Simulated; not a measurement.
# Cm2Cl6, PBE +U: a self-consistent calculation at fixed positions

Program: an electronic-structure code (development build), plane waves with its own PAW datasets. The cell is strained, with displaced atoms. It was generated, and needn't be a real material.

## Input

Lengths are in Å, energies in eV and positions fractional. Keys for the starting density, mixing and convergence are left out.

```yaml
crystal:
  lattice:
    - [3.689122, 6.400032, 0.019952]
    - [-3.710179, 6.412189, -0.005094]
    - [0.014214, 0.004868, 4.183597]
  atoms:
    - { symbol: Cm, position: [0.357509, 0.306295, 0.223988] }
    - { symbol: Cm, position: [0.648512, 0.679331, 0.74934] }
    - { symbol: Cl, position: [0.423518, 0.89799, 0.231814] }
    - { symbol: Cl, position: [0.094312, 0.313321, 0.759323] }
    - { symbol: Cl, position: [0.717894, 0.37236, 0.2539] }
    - { symbol: Cl, position: [0.637927, 0.064064, 0.751897] }
    - { symbol: Cl, position: [0.915577, 0.716319, 0.173554] }
    - { symbol: Cl, position: [0.283878, 0.622988, 0.683786] }
kpoints:
  mp_grid: { grid: [3, 3, 4], shift: [0.0, 0.0, 0.0] }
magnetization:
  spin_polarized: true
scf:
  occupations: { method: fermi_dirac }
hamiltonian:
  pseudopotentials: { kind: paw }
  xc: pbe
  hubbard:
    projectors: all-electron-ortho-atomic
    sites: [{ species: Cm, l: f, u_eff: 5.0 }]
basis:
  ecutwfc: 420
```

## Result

- Free energy: -38881.3303 eV per cell, -4860.1663 eV per atom (its zero depends on the PAW datasets)
- Energy extrapolated to zero smearing: -38881.3303 eV per cell
- Valence electrons: 78
- k-points at the start of the run: 19
- Spin: collinear
- Total spin moment of the cell: about 14.0 μB

Electrons near each atom are the smooth valence density's integral over a sphere (radii in Å: Cm 1.40, Cl 1.28). The spheres may overlap, only waves up to 11 Å⁻¹ are summed, and the values aren't ionic charges. The spin moments are the program's own, from other spheres that don't overlap.

| Atom | Electrons | Spin moment, μB |
|---|---|---|
| Cm 1 | 15.17 | 6.74 |
| Cm 2 | 15.23 | 6.65 |
| Cl 3 | 6.36 | -0.01 |
| Cl 4 | 6.27 | -0.02 |
| Cl 5 | 6.24 | -0.02 |
| Cl 6 | 6.28 | -0.02 |
| Cl 7 | 6.25 | -0.02 |
| Cl 8 | 6.24 | -0.02 |

Long-wave Fourier components of the smooth valence density, as its integral over the cell times exp(-iG·r), in electrons:

| h k l | d, Å | Re | Im |
|---|---|---|---|
| 0 1 0 | 6.417 | -13.4 | 0.98 |
| 1 1 0 | 6.406 | -18.2 | 1.22 |
| 1 0 0 | 6.398 | -19.7 | 1.89 |
| 0 0 1 | 4.184 | 3.06 | 0.33 |
| 1 2 0 | 3.704 | 11.7 | 2.19 |
| 1 -1 0 | 3.700 | 11.1 | 1.54 |
| 2 1 0 | 3.693 | 14.5 | 2.20 |
| 1 0 1 | 3.513 | -9.24 | 2.35 |
| 0 1 -1 | 3.512 | 14.5 | 0.25 |
| 1 1 1 | 3.506 | 7.38 | 1.22 |
| 1 1 -1 | 3.499 | -15.9 | 1.93 |
| 0 1 1 | 3.497 | -13.2 | -1.95 |
| 1 0 -1 | 3.490 | 10.8 | -0.63 |
| 0 2 0 | 3.208 | -16.5 | 0.74 |

This state isn't known to be the ground state. An open f shell has many self-consistent states, and a run often ends in a higher one.
